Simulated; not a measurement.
# Cs2InNaF6, a composed functional: a self-consistent calculation at fixed positions

Program: an electronic-structure code (development build), plane waves with its own PAW datasets. The cell is a slab in vacuum. It was generated, and needn't be a real material.

## Input

Lengths are in Å, energies in eV and positions fractional. Keys for the starting density, mixing and convergence are left out.

```yaml
crystal:
  lattice:
    - [6.533391, 0.0, 0.0]
    - [3.428051, -5.487963, 0.0]
    - [0.0, 0.0, 20.90398577]
  atoms:
    - { symbol: Cs, position: [0.449241, 0.427369, 0.52890174] }
    - { symbol: Cs, position: [0.795, 0.769104, 0.40662102] }
    - { symbol: In, position: [0.113056, 0.144183, 0.47667363] }
    - { symbol: Na, position: [0.80408, 0.763389, 0.59337898] }
    - { symbol: F, position: [0.457014, 0.931334, 0.52652688] }
    - { symbol: F, position: [0.999065, 0.385155, 0.52480617] }
    - { symbol: F, position: [0.826992, 0.278803, 0.42898209] }
    - { symbol: F, position: [0.301063, 0.802718, 0.41427234] }
    - { symbol: F, position: [0.238097, 0.310898, 0.41909229] }
    - { symbol: F, position: [0.99118, 0.903855, 0.5349916] }
kpoints:
  mp_grid: { grid: [3, 4, 1], shift: [0.0, 0.0, 0.0] }
magnetization:
  spin_polarized: false
scf:
  occupations: { method: fermi_dirac, width: 0.1229 }
  lower_state_search: "off"
hamiltonian:
  pseudopotentials: { kind: paw }
  xc: { exchange: slater, correlation: vwn5 }
efield:
  axis: 3
  dipole_correction: true
basis:
  ecutwfc: 420
```

## Result

- Free energy: -22703.8297 eV per cell, -2270.3830 eV per atom (its zero depends on the PAW datasets)
- Energy extrapolated to zero smearing: -22703.8287 eV per cell
- Valence electrons: 82
- k-points at the start of the run: 7
- Spin: not polarised

Electrons near each atom are the smooth valence density's integral over a sphere (radii in Å: Cs 1.40, In 1.40, Na 1.40, F 0.96). The spheres may overlap, only waves up to 11 Å⁻¹ are summed, and the values aren't ionic charges.

| Atom | Electrons |
|---|---|
| Cs 1 | 6.66 |
| Cs 2 | 6.67 |
| In 3 | 12.73 |
| Na 4 | 8.22 |
| F 5 | 6.65 |
| F 6 | 6.91 |
| F 7 | 6.73 |
| F 8 | 6.60 |
| F 9 | 6.68 |
| F 10 | 6.64 |

Long-wave Fourier components of the smooth valence density, as its integral over the cell times exp(-iG·r), in electrons:

| h k l | d, Å | Re | Im |
|---|---|---|---|
| 0 0 1 | 20.904 | -75.1 | -6.69 |
| 0 0 2 | 10.452 | 56.7 | 10.5 |
| 0 0 3 | 6.968 | -32.6 | -9.79 |
| 1 1 0 | 5.686 | -9.38 | -11.3 |
| 1 0 0 | 5.541 | 14.7 | -4.10 |
| 0 1 0 | 5.488 | 7.45 | -1.25 |
| 1 1 1 | 5.487 | 2.64 | 9.12 |
| 1 1 -1 | 5.487 | 12.9 | 13.7 |
| 1 0 1 | 5.356 | -19.0 | 4.19 |
| 1 0 -1 | 5.356 | -8.54 | 5.68 |
| 0 1 1 | 5.308 | -12.0 | 3.05 |
| 0 1 -1 | 5.308 | -2.35 | 2.77 |
| 0 0 4 | 5.226 | 10.1 | 5.03 |
| 1 1 2 | 4.995 | 5.47 | -7.42 |

This state isn't known to be the ground state.
